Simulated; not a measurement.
# Ni4Si2O8, PBE +U: a self-consistent calculation at fixed positions

Program: an electronic-structure code (development build), plane waves with its own PAW datasets. The cell matches entry 9005818 of the Crystallography Open Database, at 1.018 times its volume per atom.

## Input

Lengths are in Å, energies in eV and positions fractional. Keys for the starting density, mixing and convergence are left out.

```yaml
crystal:
  lattice:
    - [0.0, 4.05343028, 4.05343028]
    - [4.05343028, 0.0, 4.05343028]
    - [4.05343028, 4.05343028, 0.0]
  atoms:
    - { symbol: Ni, position: [0.625, 0.625, 0.625] }
    - { symbol: Ni, position: [0.125, 0.625, 0.625] }
    - { symbol: Ni, position: [0.625, 0.625, 0.125] }
    - { symbol: Ni, position: [0.625, 0.125, 0.625] }
    - { symbol: Si, position: [0.0, 0.0, 0.0] }
    - { symbol: Si, position: [0.25, 0.25, 0.25] }
    - { symbol: O, position: [0.3688, 0.3688, 0.3688] }
    - { symbol: O, position: [0.3564, 0.8812, 0.8812] }
    - { symbol: O, position: [0.3688, 0.3688, 0.8936] }
    - { symbol: O, position: [0.8812, 0.3564, 0.8812] }
    - { symbol: O, position: [0.8936, 0.3688, 0.3688] }
    - { symbol: O, position: [0.8812, 0.8812, 0.8812] }
    - { symbol: O, position: [0.3688, 0.8936, 0.3688] }
    - { symbol: O, position: [0.8812, 0.8812, 0.3564] }
kpoints:
  mp_grid: { grid: [4, 4, 4], shift: [0.0, 0.0, 0.0] }
magnetization:
  spin_polarized: true
scf:
  occupations: { method: fermi_dirac }
hamiltonian:
  pseudopotentials: { kind: paw }
  xc: pbe
  hubbard:
    projectors: all-electron-ortho-atomic
    sites:
      - { species: Ni, l: d, u_eff: 4.94 }
      - { species: O, l: p, u_eff: 1.75 }
basis:
  ecutwfc: 420
```

## Result

- Free energy: -29163.1880 eV per cell, -2083.0849 eV per atom (its zero depends on the PAW datasets)
- Energy extrapolated to zero smearing: -29163.1880 eV per cell
- Valence electrons: 128
- k-points at the start of the run: 8
- Spin: collinear
- Total spin moment of the cell: about 8.0 μB

Electrons near each atom are the smooth valence density's integral over a sphere (radii in Å: Ni 1.38, Si 1.40, O 0.95). The spheres may overlap, only waves up to 11 Å⁻¹ are summed, and the values aren't ionic charges. The spin moments are the program's own, from other spheres that don't overlap.

| Atom | Electrons | Spin moment, μB |
|---|---|---|
| Ni 1 | 17.52 | 1.71 |
| Ni 2 | 17.52 | 1.71 |
| Ni 3 | 17.52 | 1.71 |
| Ni 4 | 17.52 | 1.71 |
| Si 5 | 6.48 | 0.01 |
| Si 6 | 6.48 | 0.01 |
| O 7 | 5.88 | 0.10 |
| O 8 | 5.88 | 0.10 |
| O 9 | 5.88 | 0.10 |
| O 10 | 5.88 | 0.10 |
| O 11 | 5.88 | 0.10 |
| O 12 | 5.88 | 0.10 |
| O 13 | 5.88 | 0.10 |
| O 14 | 5.88 | 0.10 |

Long-wave Fourier components of the smooth valence density, as its integral over the cell times exp(-iG·r), in electrons:

| h k l | d, Å | Re | Im |
|---|---|---|---|
| 0 0 1 | 4.681 | -18.2 | 18.2 |
| 0 1 0 | 4.681 | -18.2 | 18.2 |
| 1 0 0 | 4.681 | -18.2 | 18.2 |
| 1 1 1 | 4.681 | -18.2 | -18.2 |
| 0 1 -1 | 2.866 | 1.67 | 0.00 |
| 1 0 -1 | 2.866 | 1.67 | 0.00 |
| 1 1 2 | 2.866 | 1.67 | 0.00 |
| 1 2 1 | 2.866 | 1.67 | 0.00 |
| 1 -1 0 | 2.866 | 1.67 | 0.00 |
| 2 1 1 | 2.866 | 1.67 | 0.00 |
| 0 1 2 | 2.444 | 17.9 | 17.9 |
| 0 2 1 | 2.444 | 17.9 | 17.9 |
| 1 0 2 | 2.444 | 17.9 | 17.9 |
| 1 1 -1 | 2.444 | 17.9 | -17.9 |

This state isn't known to be the ground state.
